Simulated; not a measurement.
# NiS, r2SCAN: a self-consistent calculation at fixed positions

Program: an electronic-structure code (development build), plane waves with its own PAW datasets. The cell is a known structure type with other elements put in, then strained and with its atoms displaced. It was generated, and needn't be a real material.

## Input

Lengths are in Å, energies in eV and positions fractional. Keys for the starting density, mixing and convergence are left out.

```yaml
crystal:
  lattice:
    - [-2.1e-05, 2.61968, 2.622264]
    - [2.619345, 0.00081, 2.621433]
    - [2.618429, 2.617934, 0.001726]
  atoms:
    - { symbol: Ni, position: [0.487069, 0.42698, 0.540714] }
    - { symbol: S, position: [0.897883, 0.035594, 0.061781] }
kpoints:
  mp_grid: { grid: [6, 6, 6], shift: [0.0, 0.0, 0.0] }
magnetization:
  spin_polarized: false
scf:
  occupations: { method: fermi_dirac }
  lower_state_search: "off"
hamiltonian:
  pseudopotentials: { kind: paw }
  xc: r2scan
basis:
  ecutwfc: 500
```

## Result

- Free energy: -6750.8702 eV per cell, -3375.4351 eV per atom (its zero depends on the PAW datasets)
- Energy extrapolated to zero smearing: -6750.8278 eV per cell
- Valence electrons: 24
- k-points at the start of the run: 112
- Spin: not polarised

Electrons near each atom are the smooth valence density's integral over a sphere (radii in Å: Ni 1.38, S 1.32). The spheres may overlap, only waves up to 11 Å⁻¹ are summed, and the values aren't ionic charges.

| Atom | Electrons |
|---|---|
| Ni 1 | 17.31 |
| S 2 | 5.22 |

Long-wave Fourier components of the smooth valence density, as its integral over the cell times exp(-iG·r), in electrons:

| h k l | d, Å | Re | Im |
|---|---|---|---|
| 1 0 0 | 3.026 | -11.5 | 0.52 |
| 1 1 1 | 3.026 | -10.4 | -3.77 |
| 0 1 0 | 3.024 | -9.63 | -6.67 |
| 0 0 1 | 3.023 | -10.7 | 2.43 |
| 1 1 0 | 2.621 | 12.6 | 7.28 |
| 0 1 1 | 2.619 | 14.0 | 1.50 |
| 1 0 1 | 2.618 | 14.3 | -1.74 |
| 2 1 1 | 1.853 | 9.62 | 3.83 |
| 1 2 1 | 1.853 | 7.74 | 6.61 |
| 1 0 -1 | 1.852 | 9.59 | 3.68 |
| 1 -1 0 | 1.852 | 9.48 | -3.30 |
| 0 1 -1 | 1.851 | 7.93 | 6.55 |
| 1 1 2 | 1.851 | 10.4 | 0.12 |
| 2 2 1 | 1.581 | -5.65 | -6.16 |

This state isn't known to be the ground state.
